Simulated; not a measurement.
# Te2Ag2F10, a composed functional: a self-consistent calculation at fixed positions

Program: an electronic-structure code (development build), plane waves with its own PAW datasets. The cell is a known structure type with other elements put in, at an estimated volume. It was generated, and needn't be a real material.

## Input

Lengths are in Å, energies in eV and positions fractional. Keys for the starting density, mixing and convergence are left out.

```yaml
crystal:
  lattice:
    - [3.985824, 4.1798, 0.0]
    - [3.985824, -4.1798, 0.0]
    - [3.613938, 0.0, -7.417556]
  atoms:
    - { symbol: Te, position: [0.0, 0.0, 0.0] }
    - { symbol: Te, position: [0.0, 0.0, 0.5] }
    - { symbol: Ag, position: [0.5, 0.5, 0.0] }
    - { symbol: Ag, position: [0.5, 0.5, 0.5] }
    - { symbol: F, position: [0.962, 0.038, 0.75] }
    - { symbol: F, position: [0.038, 0.962, 0.25] }
    - { symbol: F, position: [0.3063, 0.2803, 0.3762] }
    - { symbol: F, position: [0.7197, 0.6937, 0.1238] }
    - { symbol: F, position: [0.6937, 0.7197, 0.6238] }
    - { symbol: F, position: [0.2803, 0.3063, 0.8762] }
    - { symbol: F, position: [0.207, 0.737, 0.552] }
    - { symbol: F, position: [0.263, 0.793, 0.948] }
    - { symbol: F, position: [0.793, 0.263, 0.448] }
    - { symbol: F, position: [0.737, 0.207, 0.052] }
kpoints:
  mp_grid: { grid: [4, 4, 3], shift: [0.0, 0.0, 0.5] }
magnetization:
  spin_polarized: false
scf:
  occupations: { method: fermi_dirac }
  lower_state_search: "off"
hamiltonian:
  pseudopotentials: { kind: paw }
  xc: { exchange: { b88: 0.55, rpbe: 0.45 }, correlation: lyp }
basis:
  ecutwfc: 420
```

## Result

- Free energy: -37292.4467 eV per cell, -2663.7462 eV per atom (its zero depends on the PAW datasets)
- Energy extrapolated to zero smearing: -37292.4464 eV per cell
- Valence electrons: 140
- k-points at the start of the run: 17
- Spin: not polarised

Electrons near each atom are the smooth valence density's integral over a sphere (radii in Å: Te 1.40, Ag 1.40, F 0.96). The spheres may overlap, only waves up to 11 Å⁻¹ are summed, and the values aren't ionic charges.

| Atom | Electrons |
|---|---|
| Te 1 | 14.14 |
| Te 2 | 14.14 |
| Ag 3 | 17.87 |
| Ag 4 | 17.87 |
| F 5 | 6.75 |
| F 6 | 6.75 |
| F 7 | 6.68 |
| F 8 | 6.68 |
| F 9 | 6.68 |
| F 10 | 6.68 |
| F 11 | 6.72 |
| F 12 | 6.72 |
| F 13 | 6.72 |
| F 14 | 6.72 |

Long-wave Fourier components of the smooth valence density, as its integral over the cell times exp(-iG·r), in electrons:

| h k l | d, Å | Re | Im |
|---|---|---|---|
| 1 0 0 | 5.441 | 0.54 | 0.00 |
| 0 1 0 | 5.441 | 0.54 | 0.00 |
| 0 1 1 | 5.309 | -2.74 | 0.00 |
| 1 0 1 | 5.309 | 2.74 | 0.00 |
| 1 -1 0 | 4.180 | 63.9 | 0.00 |
| 0 1 -1 | 3.823 | 7.82 | 0.00 |
| 1 0 -1 | 3.823 | -7.82 | 0.00 |
| 0 0 2 | 3.709 | 57.4 | 0.00 |
| 0 1 2 | 3.688 | 5.97 | 0.00 |
| 1 0 2 | 3.688 | 5.97 | 0.00 |
| 1 -1 1 | 3.642 | -6.70 | 0.00 |
| 1 -1 -1 | 3.642 | 6.70 | 0.00 |
| 1 1 0 | 3.583 | 62.6 | 0.00 |
| 1 1 2 | 3.437 | 46.1 | 0.00 |

This state isn't known to be the ground state.
